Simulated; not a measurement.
# SbRhMn, PBE: a self-consistent calculation at fixed positions

Program: an electronic-structure code (development build), plane waves with its own PAW datasets. The cell matches entry 1538780 of the Crystallography Open Database, at 0.971 times its volume per atom.

## Input

Lengths are in Å, energies in eV and positions fractional. Keys for the starting density, mixing and convergence are left out.

```yaml
crystal:
  lattice:
    - [0.0, 3.042698, 3.042698]
    - [3.042698, 0.0, 3.042698]
    - [3.042698, 3.042698, 0.0]
  atoms:
    - { symbol: Sb, position: [0.0, 0.0, 0.0] }
    - { symbol: Rh, position: [0.25, 0.25, 0.25] }
    - { symbol: Mn, position: [0.5, 0.5, 0.5] }
kpoints:
  mp_grid: { grid: [5, 5, 5], shift: [0.0, 0.0, 0.0] }
magnetization:
  spin_polarized: false
scf:
  occupations: { method: fermi_dirac }
  lower_state_search: "off"
hamiltonian:
  pseudopotentials: { kind: paw }
  xc: pbe
basis:
  ecutwfc: 420
```

## Result

- Free energy: -16785.5633 eV per cell, -5595.1878 eV per atom (its zero depends on the PAW datasets)
- Energy extrapolated to zero smearing: -16785.4313 eV per cell
- Valence electrons: 47
- k-points at the start of the run: 10
- Spin: not polarised

Electrons near each atom are the smooth valence density's integral over a sphere (radii in Å: Sb 1.40, Rh 1.40, Mn 1.40). The spheres may overlap, only waves up to 11 Å⁻¹ are summed, and the values aren't ionic charges.

| Atom | Electrons |
|---|---|
| Sb 1 | 13.24 |
| Rh 2 | 16.51 |
| Mn 3 | 14.31 |

Long-wave Fourier components of the smooth valence density, as its integral over the cell times exp(-iG·r), in electrons:

| h k l | d, Å | Re | Im |
|---|---|---|---|
| 0 0 1 | 3.513 | -1.37 | -12.0 |
| 0 1 0 | 3.513 | -1.37 | -12.0 |
| 1 0 0 | 3.513 | -1.37 | -12.0 |
| 1 1 1 | 3.513 | -1.37 | 12.0 |
| 0 1 1 | 3.043 | 8.58 | 0.00 |
| 1 0 1 | 3.043 | 8.58 | 0.00 |
| 1 1 0 | 3.043 | 8.58 | 0.00 |
| 0 1 -1 | 2.151 | 21.8 | 0.00 |
| 1 0 -1 | 2.151 | 21.8 | 0.00 |
| 1 1 2 | 2.151 | 21.8 | 0.00 |
| 1 2 1 | 2.151 | 21.8 | 0.00 |
| 1 -1 0 | 2.151 | 21.8 | 0.00 |
| 2 1 1 | 2.151 | 21.8 | 0.00 |
| 0 1 2 | 1.835 | -1.60 | 5.66 |

This state isn't known to be the ground state.
